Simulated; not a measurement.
# Cu2Nd2, PBEsol +U with spin-orbit coupling: a self-consistent calculation at fixed positions

Program: an electronic-structure code (development build), plane waves with its own PAW datasets. The cell is a known structure type with other elements put in, at an estimated volume. It was generated, and needn't be a real material.

## Input

Lengths are in Å, energies in eV and positions fractional. Keys for the starting density, mixing and convergence are left out.

```yaml
crystal:
  lattice:
    - [3.486587, 0.0, 0.0]
    - [0.0, 3.486587, 0.0]
    - [0.0, 0.0, 6.973174]
  atoms:
    - { symbol: Cu, position: [0.0, 0.0, 0.0], spin: 1, spin_axis: [0.0, 0.0, 1.0] }
    - { symbol: Cu, position: [0.0, 0.0, 0.5], spin: -1, spin_axis: [0.0, 0.0, 1.0] }
    - { symbol: Nd, position: [0.5, 0.5, 0.25], spin: 3, spin_axis: [0.0, 0.0, 1.0] }
    - { symbol: Nd, position: [0.5, 0.5, 0.75], spin: -3, spin_axis: [0.0, 0.0, 1.0] }
kpoints:
  mp_grid: { grid: [5, 5, 3], shift: [0.0, 0.0, 0.5] }
magnetization:
  noncollinear: true
  spin_orbit: true
scf:
  occupations: { method: fermi_dirac }
hamiltonian:
  pseudopotentials: { kind: paw_fr }
  xc: pbesol
  hubbard:
    projectors: all-electron-ortho-atomic
    sites: [{ species: Cu, l: d, u_eff: 5.5 }]
basis:
  ecutwfc: 420
```

## Result

- Free energy: -27662.4958 eV per cell, -6915.6239 eV per atom (its zero depends on the PAW datasets)
- Energy extrapolated to zero smearing: -27662.2479 eV per cell
- Valence electrons: 66
- k-points at the start of the run: 75 (the crystal's symmetry wasn't imposed)
- Spin: spinor wavefunctions
- Total spin moment of the cell: about (-5.2, 5.2, 0.0) μB

Electrons near each atom are the smooth valence density's integral over a sphere (radii in Å: Cu 1.40, Nd 1.40). The spheres may overlap, only waves up to 11 Å⁻¹ are summed, and the values aren't ionic charges. The spin moments are the program's own, under a smooth weight round each atom that overlaps its neighbours', so an atom can show some of a neighbour's spin and they needn't add up to the total.

| Atom | Electrons | Spin moment (x, y, z), μB |
|---|---|---|
| Cu 1 | 18.56 | -0.04, 0.04, 0.00 |
| Cu 2 | 18.56 | -0.04, 0.04, 0.00 |
| Nd 3 | 11.55 | -2.17, 2.17, 0.01 |
| Nd 4 | 11.55 | -2.17, 2.17, -0.01 |

Eigenvalues of the Hubbard occupation matrices (spin and orbital together):

- Cu 1 3d: 0.98 0.98 0.98 0.98 0.98 0.98 0.98 0.98 0.98 0.98
- Cu 2 3d: 0.98 0.98 0.98 0.98 0.98 0.98 0.98 0.98 0.98 0.98

Long-wave Fourier components of the smooth valence density, as the integral over the cell of the density times exp(-iG·r), in electrons:

| h k l | d, Å | Re | Im |
|---|---|---|---|
| 0 0 2 | 3.487 | 15.6 | 0.00 |
| 0 1 0 | 3.487 | 15.6 | 0.00 |
| 1 0 0 | 3.487 | 15.6 | 0.00 |
| 0 1 2 | 2.465 | 36.2 | 0.00 |
| 0 1 -2 | 2.465 | 36.2 | 0.00 |
| 1 0 2 | 2.465 | 36.2 | 0.00 |
| 1 0 -2 | 2.465 | 36.2 | 0.00 |
| 1 1 0 | 2.465 | 36.2 | 0.00 |
| 1 -1 0 | 2.465 | 36.2 | 0.00 |
| 1 1 2 | 2.013 | 16.1 | 0.00 |
| 1 1 -2 | 2.013 | 16.1 | 0.00 |
| 1 -1 2 | 2.013 | 16.1 | 0.00 |
| 1 -1 -2 | 2.013 | 16.1 | 0.00 |
| 0 0 4 | 1.743 | 24.4 | 0.00 |

This state isn't known to be the ground state. An open f shell has many self-consistent states, and a run often ends in a higher one.
